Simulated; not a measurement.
# U2Te2, PBE +U: a self-consistent calculation at fixed positions

Program: an electronic-structure code (development build), plane waves with its own PAW datasets. The cell matches entry 9008763 of the Crystallography Open Database, at 1.029 times its volume per atom.

## Input

Lengths are in Å, energies in eV and positions fractional. Keys for the starting density, mixing and convergence are left out.

```yaml
crystal:
  lattice:
    - [0.0, 3.11118399, 3.11118399]
    - [3.11118399, 0.0, 3.11118399]
    - [6.22236799, 6.22236799, 0.0]
  atoms:
    - { symbol: U, position: [0.0, 0.0, 0.0], spin: 2.0 }
    - { symbol: U, position: [0.0, 0.0, 0.5], spin: -2.0 }
    - { symbol: Te, position: [0.5, 0.5, 0.25] }
    - { symbol: Te, position: [0.5, 0.5, 0.75] }
kpoints:
  mp_grid: { grid: [5, 5, 3], shift: [0.0, 0.0, 0.0] }
magnetization:
  spin_polarized: true
scf:
  occupations: { method: fermi_dirac }
hamiltonian:
  pseudopotentials: { kind: paw }
  xc: pbe
  hubbard:
    projectors: all-electron-ortho-atomic
    sites: [{ species: U, l: f, u_eff: 3.5 }]
basis:
  ecutwfc: 420
```

## Result

- Free energy: -42140.8517 eV per cell, -10535.2129 eV per atom (its zero depends on the PAW datasets)
- Energy extrapolated to zero smearing: -42140.8245 eV per cell
- Valence electrons: 60
- k-points at the start of the run: 38 (the crystal's symmetry wasn't imposed)
- Spin: collinear
- Total spin moment of the cell: about 0.0 μB

Electrons near each atom are the smooth valence density's integral over a sphere (radii in Å: U 1.40, Te 1.40). The spheres may overlap, only waves up to 11 Å⁻¹ are summed, and the values aren't ionic charges. The spin moments are the program's own, from other spheres that don't overlap.

| Atom | Electrons | Spin moment, μB |
|---|---|---|
| U 1 | 10.96 | 2.82 |
| U 2 | 10.96 | -2.82 |
| Te 3 | 14.35 | 0.00 |
| Te 4 | 14.35 | 0.00 |

Long-wave Fourier components of the smooth valence density, as the integral over the cell of the density times exp(-iG·r), in electrons:

| h k l | d, Å | Re | Im |
|---|---|---|---|
| 0 0 2 | 3.592 | -7.43 | 0.00 |
| 1 1 2 | 3.592 | -7.39 | 0.00 |
| 1 0 0 | 3.592 | -7.38 | 0.00 |
| 0 1 0 | 3.592 | -7.38 | 0.00 |
| 0 1 2 | 3.111 | 31.1 | 0.00 |
| 1 0 2 | 3.111 | 31.1 | 0.00 |
| 1 1 0 | 3.111 | 31.1 | 0.00 |
| 1 1 4 | 2.200 | 19.4 | 0.00 |
| 1 0 -2 | 2.200 | 19.4 | 0.00 |
| 0 1 -2 | 2.200 | 19.4 | 0.00 |
| 1 2 2 | 2.200 | 19.4 | 0.00 |
| 1 -1 0 | 2.200 | 19.4 | 0.00 |
| 2 1 2 | 2.200 | 19.4 | 0.00 |
| 0 1 4 | 1.876 | -7.31 | 0.00 |

This state isn't known to be the ground state. An open f shell has many self-consistent states, and a run often ends in a higher one.
